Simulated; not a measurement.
# La4Se8Nb4, a composed functional: a self-consistent calculation at fixed positions

Program: an electronic-structure code (development build), plane waves with its own PAW datasets. The cell is a known structure type with other elements put in, at an estimated volume. It was generated, and needn't be a real material.

## Input

Lengths are in Å, energies in eV and positions fractional. Keys for the starting density, mixing and convergence are left out.

```yaml
crystal:
  lattice:
    - [6.857045, 0.0, 0.0]
    - [0.0, 7.573768, 0.0]
    - [-1.089786, 0.0, 7.091964]
  atoms:
    - { symbol: La, position: [0.80688, 0.05472, 0.19758] }
    - { symbol: La, position: [0.19312, 0.55472, 0.30242] }
    - { symbol: La, position: [0.19312, 0.94528, 0.80242] }
    - { symbol: La, position: [0.80688, 0.44528, 0.69758] }
    - { symbol: Se, position: [0.4147, 0.6184, 0.7194] }
    - { symbol: Se, position: [0.5853, 0.1184, 0.7806] }
    - { symbol: Se, position: [0.5853, 0.3816, 0.2806] }
    - { symbol: Se, position: [0.4147, 0.8816, 0.2194] }
    - { symbol: Nb, position: [0.4112, 0.15223, 0.4342] }
    - { symbol: Nb, position: [0.5888, 0.65223, 0.0658] }
    - { symbol: Nb, position: [0.5888, 0.84777, 0.5658] }
    - { symbol: Nb, position: [0.4112, 0.34777, 0.9342] }
    - { symbol: Se, position: [0.0873, 0.2281, 0.5015] }
    - { symbol: Se, position: [0.9127, 0.7281, 0.9985] }
    - { symbol: Se, position: [0.9127, 0.7719, 0.4985] }
    - { symbol: Se, position: [0.0873, 0.2719, 0.0015] }
kpoints:
  mp_grid: { grid: [3, 3, 3], shift: [0.0, 0.0, 0.5] }
magnetization:
  spin_polarized: false
scf:
  occupations: { method: fermi_dirac }
  lower_state_search: "off"
hamiltonian:
  pseudopotentials: { kind: paw }
  xc:
    exchange: { pbe: { weight: 1.0, kappa: 0.779, mu: 0.2633 } }
    correlation: lda
basis:
  ecutwfc: 420
```

## Result

- Free energy: -88175.2321 eV per cell, -5510.9520 eV per atom (its zero depends on the PAW datasets)
- Energy extrapolated to zero smearing: -88175.0373 eV per cell
- Valence electrons: 224
- k-points at the start of the run: 10
- Spin: not polarised

Electrons near each atom are the smooth valence density's integral over a sphere (radii in Å: La 1.40, Se 1.40, Nb 1.40). The spheres may overlap, only waves up to 11 Å⁻¹ are summed, and the values aren't ionic charges.

| Atom | Electrons |
|---|---|
| La 1 | 8.32 |
| La 2 | 8.32 |
| La 3 | 8.32 |
| La 4 | 8.32 |
| Se 5 | 15.45 |
| Se 6 | 15.45 |
| Se 7 | 15.45 |
| Se 8 | 15.45 |
| Nb 9 | 11.64 |
| Nb 10 | 11.64 |
| Nb 11 | 11.64 |
| Nb 12 | 11.64 |
| Se 13 | 15.39 |
| Se 14 | 15.39 |
| Se 15 | 15.39 |
| Se 16 | 15.39 |

Long-wave Fourier components of the smooth valence density, as its integral over the cell times exp(-iG·r), in electrons:

| h k l | d, Å | Re | Im |
|---|---|---|---|
| 1 0 0 | 6.777 | -26.4 | 0.00 |
| 0 1 1 | 5.177 | -12.4 | 0.00 |
| 0 1 -1 | 5.177 | -12.4 | 0.00 |
| 1 1 0 | 5.051 | -17.6 | 0.00 |
| 1 -1 0 | 5.051 | 17.6 | 0.00 |
| 1 1 -1 | 4.353 | 9.14 | 0.00 |
| 1 -1 -1 | 4.353 | 9.14 | 0.00 |
| 1 1 1 | 3.910 | 3.02 | 0.00 |
| 1 -1 1 | 3.910 | 3.02 | 0.00 |
| 0 2 0 | 3.787 | -37.8 | 0.00 |
| 0 0 2 | 3.546 | 9.39 | 0.00 |
| 2 0 0 | 3.389 | 43.1 | 0.00 |
| 1 0 -2 | 3.358 | 40.9 | 0.00 |
| 0 2 1 | 3.341 | 22.9 | 0.00 |

This state isn't known to be the ground state.
